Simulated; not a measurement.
# Pb5S5, a composed functional: a self-consistent calculation at fixed positions

Program: an electronic-structure code (development build), plane waves with its own PAW datasets. The cell is a slab in vacuum. It was generated, and needn't be a real material.

## Input

Lengths are in Å, energies in eV and positions fractional. Keys for the starting density, mixing and convergence are left out.

```yaml
crystal:
  lattice:
    - [4.162777, 0.0, 0.0]
    - [1.822593, -3.533834, 0.0]
    - [0.0, 0.0, 27.441197]
  atoms:
    - { symbol: Pb, position: [0.253555, 0.254265, 0.095891] }
    - { symbol: Pb, position: [0.60143, 0.589217, 0.210252] }
    - { symbol: Pb, position: [0.989924, 0.883162, 0.333942] }
    - { symbol: Pb, position: [0.314498, 0.277211, 0.449355] }
    - { symbol: Pb, position: [0.668973, 0.572074, 0.569117] }
    - { symbol: S, position: [0.585036, 0.615617, 0.028539] }
    - { symbol: S, position: [0.940019, 0.891475, 0.149585] }
    - { symbol: S, position: [0.284327, 0.259674, 0.271508] }
    - { symbol: S, position: [0.59642, 0.558051, 0.386057] }
    - { symbol: S, position: [0.943668, 0.928773, 0.510669] }
kpoints:
  mp_grid: { grid: [5, 5, 1], shift: [0.0, 0.5, 0.0] }
magnetization:
  spin_polarized: false
scf:
  occupations: { method: fermi_dirac, width: 0.0125 }
  lower_state_search: "off"
hamiltonian:
  pseudopotentials: { kind: paw }
  xc:
    exchange: { pbe: { weight: 1.0, kappa: 1.199, mu: 0.2032 } }
    correlation: pbe
basis:
  ecutwfc: 420
```

## Result

- Free energy: -63943.0433 eV per cell, -6394.3043 eV per atom (its zero depends on the PAW datasets)
- Energy extrapolated to zero smearing: -63943.0419 eV per cell
- Valence electrons: 100
- k-points at the start of the run: 13
- Spin: not polarised

Electrons near each atom are the smooth valence density's integral over a sphere (radii in Å: Pb 1.40, S 1.32). The spheres may overlap, only waves up to 11 Å⁻¹ are summed, and the values aren't ionic charges.

| Atom | Electrons |
|---|---|
| Pb 1 | 11.88 |
| Pb 2 | 11.91 |
| Pb 3 | 11.97 |
| Pb 4 | 11.94 |
| Pb 5 | 11.89 |
| S 6 | 4.98 |
| S 7 | 5.33 |
| S 8 | 5.29 |
| S 9 | 5.37 |
| S 10 | 5.28 |

Long-wave Fourier components of the smooth valence density, as its integral over the cell times exp(-iG·r), in electrons:

| h k l | d, Å | Re | Im |
|---|---|---|---|
| 0 0 1 | 27.441 | -19.7 | -47.0 |
| 0 0 2 | 13.721 | 10.6 | -10.5 |
| 0 0 3 | 9.147 | -10.4 | -4.29 |
| 0 0 4 | 6.860 | -2.86 | -11.7 |
| 0 0 5 | 5.488 | 0.43 | 3.79 |
| 0 0 6 | 4.574 | -7.27 | -5.01 |
| 0 0 7 | 3.920 | -0.15 | -5.04 |
| 1 0 0 | 3.700 | -6.41 | -0.63 |
| 1 0 1 | 3.667 | -7.12 | -5.91 |
| 1 0 -1 | 3.667 | 4.90 | -4.70 |
| 1 0 2 | 3.572 | 1.44 | 3.27 |
| 1 0 -2 | 3.572 | -9.26 | -10.6 |
| 0 1 0 | 3.534 | -10.6 | 0.61 |
| 0 1 1 | 3.505 | 1.47 | -3.01 |

This state isn't known to be the ground state.
